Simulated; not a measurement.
# CeRbSe2, PBE: a self-consistent calculation at fixed positions

Program: an electronic-structure code (development build), plane waves with its own PAW datasets. The cell is a known structure type with other elements put in, then strained and with its atoms displaced. It was generated, and needn't be a real material.

## Input

Lengths are in Å, energies in eV and positions fractional. Keys for the starting density, mixing and convergence are left out.

```yaml
crystal:
  lattice:
    - [4.328202, -3.4e-05, 6.0e-05]
    - [-2.16413, 3.749046, -0.000157]
    - [-2.164001, 1.249428, 7.858027]
  atoms:
    - { symbol: Ce, position: [0.996103, 0.897939, 0.999794] }
    - { symbol: Rb, position: [0.47639, 0.533108, 0.490274] }
    - { symbol: Se, position: [0.296632, 0.831273, 0.771852] }
    - { symbol: Se, position: [0.643585, 0.17613, 0.213134] }
kpoints:
  mp_grid: { grid: [5, 5, 3], shift: [0.5, 0.5, 0.5] }
magnetization:
  spin_polarized: true
scf:
  occupations: { method: fermi_dirac }
hamiltonian:
  pseudopotentials: { kind: paw }
  xc: pbe
basis:
  ecutwfc: 420
```

## Result

- Free energy: -20787.1018 eV per cell, -5196.7755 eV per atom (its zero depends on the PAW datasets)
- Energy extrapolated to zero smearing: -20786.9977 eV per cell
- Valence electrons: 53
- k-points at the start of the run: 38
- Spin: collinear
- Total spin moment of the cell: about 1.0 μB

Electrons near each atom are the smooth valence density's integral over a sphere (radii in Å: Ce 1.40, Rb 1.40, Se 1.40). The spheres may overlap, only waves up to 11 Å⁻¹ are summed, and the values aren't ionic charges. The spin moments are the program's own, from other spheres that don't overlap.

| Atom | Electrons | Spin moment, μB |
|---|---|---|
| Ce 1 | 9.35 | 0.94 |
| Rb 2 | 7.50 | 0.00 |
| Se 3 | 15.11 | -0.02 |
| Se 4 | 15.13 | -0.02 |

Long-wave Fourier components of the smooth valence density, as its integral over the cell times exp(-iG·r), in electrons:

| h k l | d, Å | Re | Im |
|---|---|---|---|
| 0 0 1 | 7.858 | 7.91 | -0.19 |
| 0 0 2 | 3.929 | -11.6 | -1.56 |
| 0 1 0 | 3.703 | 11.4 | 4.52 |
| 1 -1 -1 | 3.702 | -4.69 | -5.90 |
| 1 0 0 | 3.702 | -10.4 | -2.79 |
| 0 1 1 | 3.573 | -9.24 | 2.38 |
| 1 -1 0 | 3.572 | -14.2 | -6.79 |
| 1 0 -1 | 3.572 | -12.0 | -2.72 |
| 0 1 -1 | 3.163 | 30.0 | 0.30 |
| 1 0 1 | 3.163 | 26.7 | 5.22 |
| 1 -1 -2 | 3.163 | 29.3 | 0.60 |
| 0 1 2 | 2.934 | -16.7 | 1.90 |
| 1 -1 1 | 2.934 | -3.79 | -5.27 |
| 1 0 -2 | 2.934 | 2.71 | 0.18 |

This state isn't known to be the ground state. An open f shell has many self-consistent states, and a run often ends in a higher one.
